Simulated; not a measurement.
# S2Ti2, a composed functional: a self-consistent calculation at fixed positions

Program: an electronic-structure code (development build), plane waves with its own PAW datasets. The cell is a known structure type with other elements put in, at an estimated volume. It was generated, and needn't be a real material.

## Input

Lengths are in Å, energies in eV and positions fractional. Keys for the starting density, mixing and convergence are left out.

```yaml
crystal:
  lattice:
    - [1.72777, 2.992584, 0.0]
    - [-1.72777, 2.992584, 0.0]
    - [0.0, 0.0, 5.794674]
  atoms:
    - { symbol: S, position: [0.0, 0.0, 0.0] }
    - { symbol: S, position: [0.0, 0.0, 0.5] }
    - { symbol: Ti, position: [0.3333, 0.3334, 0.25] }
    - { symbol: Ti, position: [0.6666, 0.6667, 0.75] }
kpoints:
  mp_grid: { grid: [6, 6, 3], shift: [0.0, 0.0, 0.5] }
magnetization:
  spin_polarized: false
scf:
  occupations: { method: fermi_dirac, width: 0.0625 }
  lower_state_search: "off"
hamiltonian:
  pseudopotentials: { kind: paw }
  xc: { exchange: { rpbe: 0.73, pbe: 0.27 }, correlation: lyp }
basis:
  ecutwfc: 420
```

## Result

- Free energy: -6822.4854 eV per cell, -1705.6214 eV per atom (its zero depends on the PAW datasets)
- Energy extrapolated to zero smearing: -6822.4636 eV per cell
- Valence electrons: 36
- k-points at the start of the run: 26
- Spin: not polarised

Electrons near each atom are the smooth valence density's integral over a sphere (radii in Å: S 1.32, Ti 1.40). The spheres may overlap, only waves up to 11 Å⁻¹ are summed, and the values aren't ionic charges.

| Atom | Electrons |
|---|---|
| S 1 | 5.74 |
| S 2 | 5.74 |
| Ti 3 | 11.14 |
| Ti 4 | 11.14 |

Long-wave Fourier components of the smooth valence density, as its integral over the cell times exp(-iG·r), in electrons:

| h k l | d, Å | Re | Im |
|---|---|---|---|
| 0 1 0 | 2.993 | -1.98 | 0.00 |
| 1 0 0 | 2.993 | -1.98 | 0.00 |
| 1 1 0 | 2.993 | -1.98 | 0.00 |
| 0 0 2 | 2.897 | -9.31 | 0.00 |
| 0 1 1 | 2.659 | -11.4 | 0.00 |
| 0 1 -1 | 2.659 | 11.4 | 0.00 |
| 1 0 1 | 2.659 | -11.4 | 0.00 |
| 1 0 -1 | 2.659 | 11.4 | 0.00 |
| 1 1 1 | 2.659 | 11.5 | 0.00 |
| 1 1 -1 | 2.659 | -11.5 | 0.00 |
| 0 1 2 | 2.082 | 7.13 | 0.00 |
| 0 1 -2 | 2.082 | 7.13 | 0.00 |
| 1 0 2 | 2.082 | 7.13 | 0.00 |
| 1 0 -2 | 2.082 | 7.13 | 0.00 |

This state isn't known to be the ground state.
